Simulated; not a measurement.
# PSiCu2S4, r2SCAN: a self-consistent calculation at fixed positions

Program: an electronic-structure code (development build), plane waves with its own PAW datasets. The cell is a known structure type with other elements put in, then strained and with its atoms displaced. It was generated, and needn't be a real material.

## Input

Lengths are in Å, energies in eV and positions fractional. Keys for the starting density, mixing and convergence are left out.

```yaml
crystal:
  lattice:
    - [-0.027028, 5.337305, -0.009035]
    - [5.373243, -0.027028, 0.019736]
    - [2.653771, 2.663991, -5.192992]
  atoms:
    - { symbol: P, position: [0.030295, 0.998833, 0.985403] }
    - { symbol: Si, position: [0.515614, 0.551688, 0.991754] }
    - { symbol: Cu, position: [0.745679, 0.301622, 0.496837] }
    - { symbol: Cu, position: [0.238257, 0.803018, 0.475962] }
    - { symbol: S, position: [0.389822, 0.379267, 0.756573] }
    - { symbol: S, position: [0.573087, 0.128962, 0.263084] }
    - { symbol: S, position: [0.872854, 0.887425, 0.706139] }
    - { symbol: S, position: [0.17515, 0.601167, 0.193466] }
kpoints:
  mp_grid: { grid: [4, 4, 4], shift: [0.5, 0.0, 0.0] }
magnetization:
  spin_polarized: false
scf:
  occupations: { method: gaussian, width: 0.0269 }
  lower_state_search: "off"
hamiltonian:
  pseudopotentials: { kind: paw }
  xc: r2scan
basis:
  ecutwfc: 500
```

## Result

- Free energy: -18283.3570 eV per cell, -2285.4196 eV per atom (its zero depends on the PAW datasets)
- Energy extrapolated to zero smearing: -18283.3565 eV per cell
- Valence electrons: 71
- k-points at the start of the run: 32
- Spin: not polarised

Electrons near each atom are the smooth valence density's integral over a sphere (radii in Å: P 1.39, Si 1.40, Cu 1.40, S 1.32). The spheres may overlap, only waves up to 11 Å⁻¹ are summed, and the values aren't ionic charges.

| Atom | Electrons |
|---|---|
| P 1 | 4.27 |
| Si 2 | 4.21 |
| Cu 3 | 18.76 |
| Cu 4 | 18.98 |
| S 5 | 5.51 |
| S 6 | 5.56 |
| S 7 | 5.60 |
| S 8 | 5.80 |

Long-wave Fourier components of the smooth valence density, as its integral over the cell times exp(-iG·r), in electrons:

| h k l | d, Å | Re | Im |
|---|---|---|---|
| 0 0 1 | 5.198 | -28.1 | -2.39 |
| 0 1 0 | 4.788 | 0.90 | -0.10 |
| 0 1 1 | 4.759 | 0.01 | 0.97 |
| 1 0 1 | 4.754 | -3.92 | -1.46 |
| 1 0 0 | 4.742 | -0.64 | -1.93 |
| 1 -1 0 | 3.806 | -24.9 | -11.4 |
| 1 1 1 | 3.768 | -27.0 | 6.54 |
| 1 -1 1 | 3.082 | 27.9 | 24.0 |
| 1 -1 -1 | 3.060 | 29.3 | -1.25 |
| 1 1 0 | 3.055 | 31.0 | 1.93 |
| 1 1 2 | 3.046 | 34.0 | -13.4 |
| 0 1 -1 | 2.922 | -2.24 | 1.05 |
| 1 0 2 | 2.911 | 6.10 | -0.55 |
| 0 1 2 | 2.902 | -0.78 | 2.49 |

This state isn't known to be the ground state.
